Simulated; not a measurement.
# GaDyPd2, PBE: a self-consistent calculation at fixed positions

Program: an electronic-structure code (development build), plane waves with its own PAW datasets. The cell is a known structure type with other elements put in, at an estimated volume. It was generated, and needn't be a real material.

## Input

Lengths are in Å, energies in eV and positions fractional. Keys for the starting density, mixing and convergence are left out.

```yaml
crystal:
  lattice:
    - [0.0, 3.259368, 3.259368]
    - [3.259368, 0.0, 3.259368]
    - [3.259368, 3.259368, 0.0]
  atoms:
    - { symbol: Ga, position: [0.5, 0.5, 0.5] }
    - { symbol: Dy, position: [0.0, 0.0, 0.0] }
    - { symbol: Pd, position: [0.25, 0.25, 0.25] }
    - { symbol: Pd, position: [0.75, 0.75, 0.75] }
kpoints:
  mp_grid: { grid: [5, 5, 5], shift: [0.0, 0.0, 0.0] }
magnetization:
  spin_polarized: false
scf:
  occupations: { method: fermi_dirac }
  lower_state_search: "off"
hamiltonian:
  pseudopotentials: { kind: paw }
  xc: pbe
basis:
  ecutwfc: 420
```

## Result

- Free energy: -28333.2601 eV per cell, -7083.3150 eV per atom (its zero depends on the PAW datasets)
- Energy extrapolated to zero smearing: -28332.8633 eV per cell
- Valence electrons: 69
- k-points at the start of the run: 10
- Spin: not polarised

Electrons near each atom are the smooth valence density's integral over a sphere (radii in Å: Ga 1.40, Dy 1.40, Pd 1.40). The spheres may overlap, only waves up to 11 Å⁻¹ are summed, and the values aren't ionic charges.

| Atom | Electrons |
|---|---|
| Ga 1 | 11.91 |
| Dy 2 | 18.13 |
| Pd 3 | 17.38 |
| Pd 4 | 17.38 |

Long-wave Fourier components of the smooth valence density, as the integral over the cell of the density times exp(-iG·r), in electrons:

| h k l | d, Å | Re | Im |
|---|---|---|---|
| 1 1 1 | 3.764 | 4.47 | 0.00 |
| 0 0 1 | 3.764 | 4.47 | 0.00 |
| 0 1 0 | 3.764 | 4.47 | 0.00 |
| 1 0 0 | 3.764 | 4.47 | 0.00 |
| 0 1 1 | 3.259 | -1.94 | 0.00 |
| 1 0 1 | 3.259 | -1.94 | 0.00 |
| 1 1 0 | 3.259 | -1.94 | 0.00 |
| 0 1 -1 | 2.305 | 35.7 | 0.00 |
| 1 0 -1 | 2.305 | 35.7 | 0.00 |
| 1 1 2 | 2.305 | 35.7 | 0.00 |
| 1 2 1 | 2.305 | 35.7 | 0.00 |
| 1 -1 0 | 2.305 | 35.7 | 0.00 |
| 2 1 1 | 2.305 | 35.7 | 0.00 |
| 0 1 2 | 1.966 | 1.63 | 0.00 |

This state isn't known to be the ground state. Spin polarisation was switched off, and a magnetic state may lie much lower.
